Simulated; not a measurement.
# Nb2Y2, a composed functional: a self-consistent calculation at fixed positions

Program: an electronic-structure code (development build), plane waves with its own PAW datasets. The cell is a known structure type with other elements put in, at an estimated volume. It was generated, and needn't be a real material.

## Input

Lengths are in Å, energies in eV and positions fractional. Keys for the starting density, mixing and convergence are left out.

```yaml
crystal:
  lattice:
    - [3.054133, 0.0, 0.0]
    - [0.0, 3.054133, 0.0]
    - [0.0, 0.0, 9.416909]
  atoms:
    - { symbol: Nb, position: [0.0, 0.5, 0.608], spin: 1.0 }
    - { symbol: Nb, position: [0.5, 0.0, 0.392], spin: -1.0 }
    - { symbol: "Y", position: [0.0, 0.5, 0.13], spin: 0.0 }
    - { symbol: "Y", position: [0.5, 0.0, 0.87], spin: 0.0 }
kpoints:
  mp_grid: { grid: [4, 4, 1], shift: [0, 0, 0] }
magnetization:
  spin_polarized: true
scf:
  occupations: { method: fermi_dirac, width: 0.038 }
hamiltonian:
  pseudopotentials: { kind: paw }
  xc:
    exchange: pbe
    correlation: pbe
    exx: [{ coeff: 0.19, omega: 0.411 }, { coeff: 0.08 }]
basis:
  ecutwfc: 420
```

## Result

The hybrid ran on the mesh above. Its free energy and density were then corrected to a 6×6×2 mesh, by adding the change that a PBE run showed between the two meshes.

- Free energy: -16805.9018 eV per cell, -4201.4754 eV per atom (its zero depends on the PAW datasets)
- Valence electrons: 48
- k-points at the start of the run: 6
- Spin: collinear
- Total spin moment of the cell: about 0.3 μB

Electrons near each atom are the smooth valence density's integral over a sphere (radii in Å: Nb 1.40, Y 1.40). The spheres may overlap, only waves up to 11 Å⁻¹ are summed, and the values aren't ionic charges. The spin moments are the program's own, from other spheres that don't overlap.

| Atom | Electrons | Spin moment, μB |
|---|---|---|
| Nb 1 | 11.26 | 0.00 |
| Nb 2 | 11.26 | -0.06 |
| Y 3 | 9.17 | 0.03 |
| Y 4 | 9.17 | -0.04 |

Long-wave Fourier components of the smooth valence density, as its integral over the cell times exp(-iG·r), in electrons:

| h k l | d, Å | Re | Im |
|---|---|---|---|
| 0 0 1 | 9.417 | -5.04 | 0.00 |
| 0 0 2 | 4.708 | 3.14 | 0.00 |
| 0 0 3 | 3.139 | -2.24 | 0.00 |
| 0 1 1 | 2.905 | 0.00 | -0.77 |
| 0 1 -1 | 2.905 | 0.00 | 0.77 |
| 1 0 1 | 2.905 | 0.00 | 0.77 |
| 1 0 -1 | 2.905 | 0.00 | -0.77 |
| 0 1 2 | 2.562 | 0.00 | 19.2 |
| 0 1 -2 | 2.562 | 0.00 | -19.2 |
| 1 0 2 | 2.562 | 0.00 | -19.2 |
| 1 0 -2 | 2.562 | 0.00 | 19.2 |
| 0 0 4 | 2.354 | -16.3 | 0.00 |
| 0 1 3 | 2.189 | 0.00 | -3.49 |
| 0 1 -3 | 2.189 | 0.00 | 3.49 |

This state isn't known to be the ground state.
